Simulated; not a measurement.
# LaPt, PBE: a self-consistent calculation at fixed positions

Program: an electronic-structure code (development build), plane waves with its own PAW datasets. The cell is a known structure type with other elements put in, then strained and with its atoms displaced. It was generated, and needn't be a real material.

## Input

Lengths are in Å, energies in eV and positions fractional. Keys for the starting density, mixing and convergence are left out.

```yaml
crystal:
  lattice:
    - [3.633022, 0.070543, -0.056731]
    - [0.070543, 3.587076, 0.003815]
    - [-0.056731, 0.003815, 3.54371]
  atoms:
    - { symbol: La, position: [0.996537, 0.012943, 0.038246] }
    - { symbol: Pt, position: [0.614479, 0.57224, 0.608464] }
kpoints:
  mp_grid: { grid: [5, 5, 5], shift: [0.5, 0.0, 0.0] }
magnetization:
  spin_polarized: false
scf:
  occupations: { method: fermi_dirac, width: 0.0242 }
  lower_state_search: "off"
hamiltonian:
  pseudopotentials: { kind: paw }
  xc: pbe
basis:
  ecutwfc: 420
```

## Result

- Free energy: -18774.6490 eV per cell, -9387.3245 eV per atom (its zero depends on the PAW datasets)
- Energy extrapolated to zero smearing: -18774.6478 eV per cell
- Valence electrons: 29
- k-points at the start of the run: 63
- Spin: not polarised

Electrons near each atom are the smooth valence density's integral over a sphere (radii in Å: La 1.40, Pt 1.40). The spheres may overlap, only waves up to 11 Å⁻¹ are summed, and the values aren't ionic charges.

| Atom | Electrons |
|---|---|
| La 1 | 8.46 |
| Pt 2 | 17.13 |

Long-wave Fourier components of the smooth valence density, as its integral over the cell times exp(-iG·r), in electrons:

| h k l | d, Å | Re | Im |
|---|---|---|---|
| 1 0 0 | 3.630 | -4.19 | 8.55 |
| 0 1 0 | 3.585 | -6.09 | 5.13 |
| 0 0 1 | 3.542 | -4.67 | 6.69 |
| 1 1 0 | 2.602 | 6.60 | -8.81 |
| 1 0 -1 | 2.576 | 12.1 | 0.42 |
| 0 1 1 | 2.524 | 6.45 | -9.08 |
| 0 1 -1 | 2.516 | 11.5 | 2.49 |
| 1 -1 0 | 2.502 | 11.4 | -2.07 |
| 1 0 1 | 2.496 | 4.14 | -9.35 |
| 1 1 -1 | 2.118 | -4.35 | 3.60 |
| 1 1 1 | 2.077 | 3.53 | 5.91 |
| 1 -1 -1 | 2.067 | -4.55 | -2.15 |
| 1 -1 1 | 2.021 | -2.23 | 5.00 |
| 2 0 0 | 1.815 | 1.49 | -5.20 |

This state isn't known to be the ground state.
